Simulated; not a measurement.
# HgC4F6, LDA: a self-consistent calculation at fixed positions

Program: an electronic-structure code (development build), plane waves with its own PAW datasets. The cell matches entry 4322527 of the Crystallography Open Database, at 1.044 times its volume per atom.

## Input

Lengths are in Å, energies in eV and positions fractional. Keys for the starting density, mixing and convergence are left out.

```yaml
crystal:
  lattice:
    - [5.027224, 0.0, 0.0]
    - [-1.715778, 5.556512, 0.0]
    - [-2.145821, -2.37022, 5.643069]
  atoms:
    - { symbol: Hg, position: [0.0, 0.0, 0.0] }
    - { symbol: C, position: [0.211, 0.131, 0.8091] }
    - { symbol: C, position: [0.789, 0.869, 0.1909] }
    - { symbol: F, position: [0.3881, 0.0127, 0.7443] }
    - { symbol: F, position: [0.6119, 0.9873, 0.2557] }
    - { symbol: C, position: [0.192, 0.324, 0.7372] }
    - { symbol: C, position: [0.808, 0.676, 0.2628] }
    - { symbol: F, position: [0.3306, 0.4104, 0.617] }
    - { symbol: F, position: [0.6694, 0.5896, 0.383] }
    - { symbol: F, position: [0.028, 0.4587, 0.7829] }
    - { symbol: F, position: [0.972, 0.5413, 0.2171] }
kpoints:
  mp_grid: { grid: [4, 4, 3], shift: [0.0, 0.0, 0.0] }
magnetization:
  spin_polarized: false
scf:
  occupations: { method: fermi_dirac, width: 0.1491 }
  lower_state_search: "off"
hamiltonian:
  pseudopotentials: { kind: paw }
  xc: lda
basis:
  ecutwfc: 420
```

## Result

- Free energy: -19248.5639 eV per cell, -1749.8694 eV per atom (its zero depends on the PAW datasets)
- Energy extrapolated to zero smearing: -19248.5639 eV per cell
- Valence electrons: 78
- k-points at the start of the run: 26
- Spin: not polarised

Electrons near each atom are the smooth valence density's integral over a sphere (radii in Å: Hg 1.40, C 1.06, F 0.96). The spheres may overlap, only waves up to 11 Å⁻¹ are summed, and the values aren't ionic charges.

| Atom | Electrons |
|---|---|
| Hg 1 | 18.84 |
| C 2 | 4.71 |
| C 3 | 4.71 |
| F 4 | 6.78 |
| F 5 | 6.78 |
| C 6 | 5.47 |
| C 7 | 5.47 |
| F 8 | 6.86 |
| F 9 | 6.86 |
| F 10 | 6.81 |
| F 11 | 6.81 |

Long-wave Fourier components of the smooth valence density, as its integral over the cell times exp(-iG·r), in electrons:

| h k l | d, Å | Re | Im |
|---|---|---|---|
| 0 0 1 | 5.643 | 11.7 | 0.00 |
| 0 1 0 | 5.123 | 7.99 | 0.00 |
| 0 1 -1 | 4.838 | 4.59 | 0.00 |
| 1 0 -1 | 4.514 | -4.74 | 0.00 |
| 1 0 0 | 4.318 | 15.8 | 0.00 |
| 1 -1 0 | 4.292 | 15.6 | 0.00 |
| 1 -1 -1 | 3.615 | 8.02 | 0.00 |
| 1 -1 1 | 3.247 | 4.14 | 0.00 |
| 0 1 1 | 3.223 | 33.8 | 0.00 |
| 1 1 -1 | 3.197 | 7.57 | 0.00 |
| 1 0 -2 | 3.052 | 14.8 | 0.00 |
| 0 1 -2 | 3.013 | 12.8 | 0.00 |
| 1 0 1 | 2.875 | 40.7 | 0.00 |
| 0 0 2 | 2.821 | -13.7 | 0.00 |

This state isn't known to be the ground state.
